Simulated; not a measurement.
# Na3SO4F, PBE: a self-consistent calculation at fixed positions

Program: an electronic-structure code (development build), plane waves with its own PAW datasets. The cell matches entry 9000296 of the Crystallography Open Database, at 1.020 times its volume per atom.

## Input

Lengths are in Å, energies in eV and positions fractional. Keys for the starting density, mixing and convergence are left out.

```yaml
crystal:
  lattice:
    - [4.877599, 0.0, 0.0]
    - [-0.153213, 4.875193, 0.0]
    - [-0.153213, -0.158104, 4.872627]
  atoms:
    - { symbol: Na, position: [0.5, 0.5, 0.0] }
    - { symbol: Na, position: [0.0, 0.5, 0.5] }
    - { symbol: Na, position: [0.5, 0.0, 0.5] }
    - { symbol: S, position: [0.496, 0.496, 0.496] }
    - { symbol: O, position: [0.315, 0.315, 0.315] }
    - { symbol: O, position: [0.671, 0.671, 0.325] }
    - { symbol: O, position: [0.325, 0.671, 0.671] }
    - { symbol: O, position: [0.671, 0.325, 0.671] }
    - { symbol: F, position: [0.0, 0.0, 0.0] }
kpoints:
  mp_grid: { grid: [4, 4, 4], shift: [0.5, 0.5, 0.5] }
magnetization:
  spin_polarized: false
scf:
  occupations: { method: fermi_dirac, width: 0.1176 }
  lower_state_search: "off"
hamiltonian:
  pseudopotentials: { kind: paw }
  xc: pbe
basis:
  ecutwfc: 420
```

## Result

- Free energy: -8437.4286 eV per cell, -937.4921 eV per atom (its zero depends on the PAW datasets)
- Energy extrapolated to zero smearing: -8437.4286 eV per cell
- Valence electrons: 64
- k-points at the start of the run: 10
- Spin: not polarised

Electrons near each atom are the smooth valence density's integral over a sphere (radii in Å: Na 1.40, S 1.32, O 0.95, F 0.96). The spheres may overlap, only waves up to 11 Å⁻¹ are summed, and the values aren't ionic charges.

| Atom | Electrons |
|---|---|
| Na 1 | 9.37 |
| Na 2 | 9.37 |
| Na 3 | 9.37 |
| S 4 | 10.43 |
| O 5 | 6.01 |
| O 6 | 6.03 |
| O 7 | 6.03 |
| O 8 | 6.03 |
| F 9 | 6.63 |

Long-wave Fourier components of the smooth valence density, as the integral over the cell of the density times exp(-iG·r), in electrons:

| h k l | d, Å | Re | Im |
|---|---|---|---|
| 0 0 1 | 4.873 | -14.9 | -0.36 |
| 0 1 0 | 4.873 | -14.9 | -0.36 |
| 1 0 0 | 4.873 | -14.9 | -0.36 |
| 0 1 -1 | 3.503 | 6.16 | 0.00 |
| 1 0 -1 | 3.503 | 6.16 | 0.00 |
| 1 -1 0 | 3.503 | 6.16 | 0.00 |
| 0 1 1 | 3.391 | 5.50 | -0.13 |
| 1 0 1 | 3.391 | 5.50 | -0.13 |
| 1 1 0 | 3.391 | 5.50 | -0.13 |
| 1 -1 1 | 2.844 | 21.6 | -12.3 |
| 1 1 -1 | 2.844 | 21.6 | -12.3 |
| 1 -1 -1 | 2.844 | 21.6 | 12.3 |
| 1 1 1 | 2.726 | 20.3 | 12.3 |
| 0 0 2 | 2.436 | 15.5 | -0.44 |

This state isn't known to be the ground state.
